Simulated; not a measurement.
# O8I2Cs2, r2SCAN: a self-consistent calculation at fixed positions

Program: an electronic-structure code (development build), plane waves with its own PAW datasets. The cell is a known structure type with other elements put in, then strained and with its atoms displaced. It was generated, and needn't be a real material.

## Input

Lengths are in Å, energies in eV and positions fractional. Keys for the starting density, mixing and convergence are left out.

```yaml
crystal:
  lattice:
    - [-0.009499, 5.810643, -0.001611]
    - [5.792329, -0.009499, -0.015118]
    - [2.910896, 2.902648, -7.475587]
  atoms:
    - { symbol: O, position: [0.660594, 0.436224, 0.124726] }
    - { symbol: O, position: [0.190507, 0.455733, 0.623148] }
    - { symbol: O, position: [0.208191, 0.445358, 0.120381] }
    - { symbol: O, position: [0.176095, 0.927199, 0.623583] }
    - { symbol: O, position: [0.07601, 0.814682, 0.38057] }
    - { symbol: O, position: [0.560131, 0.796767, 0.868126] }
    - { symbol: O, position: [0.55354, 0.802898, 0.377472] }
    - { symbol: O, position: [0.557674, 0.340055, 0.871482] }
    - { symbol: I, position: [0.487947, 0.486888, 0.006767] }
    - { symbol: I, position: [0.254563, 0.749274, 0.497689] }
    - { symbol: Cs, position: [0.998646, 0.000771, 0.002722] }
    - { symbol: Cs, position: [0.75124, 0.241306, 0.496691] }
kpoints:
  mp_grid: { grid: [4, 4, 3], shift: [0.5, 0.5, 0.0] }
magnetization:
  spin_polarized: false
scf:
  occupations: { method: gaussian, width: 0.1876 }
  lower_state_search: "off"
hamiltonian:
  pseudopotentials: { kind: paw }
  xc: r2scan
basis:
  ecutwfc: 500
```

## Result

- Free energy: -30959.6412 eV per cell, -2579.9701 eV per atom (its zero depends on the PAW datasets)
- Energy extrapolated to zero smearing: -30959.6412 eV per cell
- Valence electrons: 100
- k-points at the start of the run: 24
- Spin: not polarised

Electrons near each atom are the smooth valence density's integral over a sphere (radii in Å: O 0.95, I 1.40, Cs 1.40). The spheres may overlap, only waves up to 11 Å⁻¹ are summed, and the values aren't ionic charges.

| Atom | Electrons |
|---|---|
| O 1 | 6.00 |
| O 2 | 5.96 |
| O 3 | 6.12 |
| O 4 | 5.87 |
| O 5 | 5.96 |
| O 6 | 5.83 |
| O 7 | 5.92 |
| O 8 | 6.01 |
| I 9 | 19.07 |
| I 10 | 18.52 |
| Cs 11 | 6.68 |
| Cs 12 | 6.68 |

Long-wave Fourier components of the smooth valence density, as the integral over the cell of the density times exp(-iG·r), in electrons:

| h k l | d, Å | Re | Im |
|---|---|---|---|
| 0 0 1 | 7.467 | -0.46 | -0.52 |
| 1 0 1 | 5.416 | -15.1 | 13.9 |
| 1 0 0 | 5.414 | -15.5 | -15.9 |
| 0 1 1 | 5.410 | -15.6 | -15.6 |
| 0 1 0 | 5.391 | -15.2 | 14.3 |
| 1 -1 0 | 4.109 | 1.97 | 0.82 |
| 1 1 1 | 4.096 | 0.47 | 1.09 |
| 0 1 2 | 3.785 | -20.1 | 19.4 |
| 1 0 2 | 3.781 | -19.3 | -20.5 |
| 1 0 -1 | 3.779 | -20.1 | 17.9 |
| 0 1 -1 | 3.766 | -20.2 | -21.2 |
| 0 0 2 | 3.734 | 31.7 | -0.59 |
| 1 -1 -1 | 3.605 | 32.8 | -0.27 |
| 1 1 2 | 3.597 | 34.3 | 1.11 |

This state isn't known to be the ground state.
